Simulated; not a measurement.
# O6Co2Ba2, r2SCAN +U: a self-consistent calculation at fixed positions

Program: an electronic-structure code (development build), plane waves with its own PAW datasets. The cell matches entry 1520993 of the Crystallography Open Database, at 1.001 times its volume per atom.

## Input

Lengths are in Å, energies in eV and positions fractional. Keys for the starting density, mixing and convergence are left out.

```yaml
crystal:
  lattice:
    - [2.823647, 4.890696, 0.0]
    - [-2.823647, 4.890696, 0.0]
    - [0.0, 0.0, 4.753931]
  atoms:
    - { symbol: O, position: [0.2964, 0.8518, 0.5] }
    - { symbol: O, position: [0.8518, 0.8518, 0.5] }
    - { symbol: O, position: [0.8518, 0.2964, 0.5] }
    - { symbol: Co, position: [0.0, 0.0, 0.25594] }
    - { symbol: Co, position: [0.0, 0.0, 0.74406] }
    - { symbol: Ba, position: [0.3333, 0.3334, 0.5] }
    - { symbol: Ba, position: [0.6667, 0.6666, 0.0] }
    - { symbol: O, position: [0.7036, 0.1482, 0.0] }
    - { symbol: O, position: [0.1482, 0.1482, 0.0] }
    - { symbol: O, position: [0.1482, 0.7036, 0.0] }
kpoints:
  mp_grid: { grid: [4, 4, 4], shift: [0.0, 0.0, 0.0] }
magnetization:
  spin_polarized: true
scf:
  occupations: { method: fermi_dirac, width: 0.0194 }
hamiltonian:
  pseudopotentials: { kind: paw }
  xc: r2scan
  hubbard:
    projectors: all-electron-ortho-atomic
    sites:
      - { species: Co, l: d, u_eff: 5.63 }
      - { species: O, l: p, u_eff: 0.0 }
    v: [{ species: [Co, O], l: [d, p], v: 0.85, r_cut: 2.228 }]
basis:
  ecutwfc: 500
```

## Result

- Free energy: -25603.2924 eV per cell, -2560.3292 eV per atom (its zero depends on the PAW datasets)
- Energy extrapolated to zero smearing: -25603.2924 eV per cell
- Valence electrons: 90
- k-points at the start of the run: 21
- Spin: collinear
- Total spin moment of the cell: about 2.0 μB

Electrons near each atom are the smooth valence density's integral over a sphere (radii in Å: O 0.95, Co 1.39, Ba 1.40). The spheres may overlap, only waves up to 11 Å⁻¹ are summed, and the values aren't ionic charges. The spin moments are the program's own, from other spheres that don't overlap.

| Atom | Electrons | Spin moment, μB |
|---|---|---|
| O 1 | 5.71 | -0.06 |
| O 2 | 5.71 | -0.06 |
| O 3 | 5.72 | -0.09 |
| Co 4 | 18.34 | 1.17 |
| Co 5 | 18.34 | 1.17 |
| Ba 6 | 7.33 | 0.00 |
| Ba 7 | 7.34 | 0.00 |
| O 8 | 5.69 | -0.09 |
| O 9 | 5.69 | -0.09 |
| O 10 | 5.69 | -0.11 |

Long-wave Fourier components of the smooth valence density, as its integral over the cell times exp(-iG·r), in electrons:

| h k l | d, Å | Re | Im |
|---|---|---|---|
| 0 1 0 | 4.891 | 33.0 | -0.01 |
| 1 0 0 | 4.891 | 33.0 | 0.00 |
| 1 1 0 | 4.891 | 33.0 | 0.00 |
| 0 0 1 | 4.754 | -1.07 | 0.00 |
| 0 1 1 | 3.409 | -0.98 | 1.10 |
| 0 1 -1 | 3.409 | -0.98 | 1.10 |
| 1 0 1 | 3.409 | -0.98 | 1.05 |
| 1 0 -1 | 3.409 | -0.98 | 1.05 |
| 1 1 1 | 3.409 | -0.98 | -1.05 |
| 1 1 -1 | 3.409 | -0.98 | -1.05 |
| 1 2 0 | 2.824 | 22.3 | 0.00 |
| 1 -1 0 | 2.824 | 22.3 | 0.00 |
| 2 1 0 | 2.824 | 22.2 | 0.00 |
| 0 2 0 | 2.445 | 9.14 | 0.02 |

This state isn't known to be the ground state.
